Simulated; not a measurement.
# Hg2La2Cs2Se6, PBE: a self-consistent calculation at fixed positions

Program: an electronic-structure code (development build), plane waves with its own PAW datasets. The cell is a known structure type with other elements put in, then strained and with its atoms displaced. It was generated, and needn't be a real material.

## Input

Lengths are in Å, energies in eV and positions fractional. Keys for the starting density, mixing and convergence are left out.

```yaml
crystal:
  lattice:
    - [4.415678, -0.005641, 0.004115]
    - [2.21801, -7.957439, -0.006452]
    - [-0.010652, -0.012216, -11.416837]
  atoms:
    - { symbol: Hg, position: [0.454462, 0.088205, 0.741061] }
    - { symbol: Hg, position: [0.528239, 0.922972, 0.257086] }
    - { symbol: La, position: [0.995948, 0.011664, 0.999461] }
    - { symbol: La, position: [0.01595, 0.990758, 0.497484] }
    - { symbol: Cs, position: [0.734752, 0.522462, 0.749696] }
    - { symbol: Cs, position: [0.244593, 0.501959, 0.248444] }
    - { symbol: Se, position: [0.382144, 0.250694, 0.940573] }
    - { symbol: Se, position: [0.630847, 0.747855, 0.436663] }
    - { symbol: Se, position: [0.633955, 0.746544, 0.057608] }
    - { symbol: Se, position: [0.340671, 0.253219, 0.554275] }
    - { symbol: Se, position: [0.058517, 0.873505, 0.75147] }
    - { symbol: Se, position: [0.950162, 0.126801, 0.234959] }
kpoints:
  mp_grid: { grid: [4, 3, 2], shift: [0.5, 0.5, 0.0] }
magnetization:
  spin_polarized: false
scf:
  occupations: { method: fermi_dirac }
  lower_state_search: "off"
hamiltonian:
  pseudopotentials: { kind: paw }
  xc: pbe
basis:
  ecutwfc: 420
```

## Result

- Free energy: -84298.3605 eV per cell, -7024.8634 eV per atom (its zero depends on the PAW datasets)
- Energy extrapolated to zero smearing: -84298.3604 eV per cell
- Valence electrons: 176
- k-points at the start of the run: 12
- Spin: not polarised

Electrons near each atom are the smooth valence density's integral over a sphere (radii in Å: Hg 1.40, La 1.40, Cs 1.40, Se 1.40). The spheres may overlap, only waves up to 11 Å⁻¹ are summed, and the values aren't ionic charges.

| Atom | Electrons |
|---|---|
| Hg 1 | 18.64 |
| Hg 2 | 18.68 |
| La 3 | 8.19 |
| La 4 | 8.15 |
| Cs 5 | 6.69 |
| Cs 6 | 6.70 |
| Se 7 | 15.06 |
| Se 8 | 15.12 |
| Se 9 | 15.01 |
| Se 10 | 15.07 |
| Se 11 | 15.05 |
| Se 12 | 15.08 |

Long-wave Fourier components of the smooth valence density, as its integral over the cell times exp(-iG·r), in electrons:

| h k l | d, Å | Re | Im |
|---|---|---|---|
| 0 0 1 | 11.417 | -0.17 | -0.72 |
| 0 1 0 | 7.955 | 55.8 | -0.13 |
| 0 1 1 | 6.533 | 16.7 | -1.96 |
| 0 1 -1 | 6.520 | -17.5 | -0.92 |
| 0 0 2 | 5.708 | -17.2 | -1.26 |
| 0 1 2 | 4.643 | -26.3 | -2.26 |
| 0 1 -2 | 4.633 | -19.1 | 0.33 |
| 1 1 0 | 4.258 | -32.9 | -2.80 |
| 1 0 0 | 4.252 | -27.7 | -3.32 |
| 1 1 -1 | 3.991 | 27.1 | 1.35 |
| 1 0 -1 | 3.988 | -19.3 | 3.37 |
| 1 1 1 | 3.988 | -18.3 | 1.84 |
| 1 0 1 | 3.982 | 20.3 | 3.71 |
| 0 2 0 | 3.977 | -15.5 | -2.92 |

This state isn't known to be the ground state.
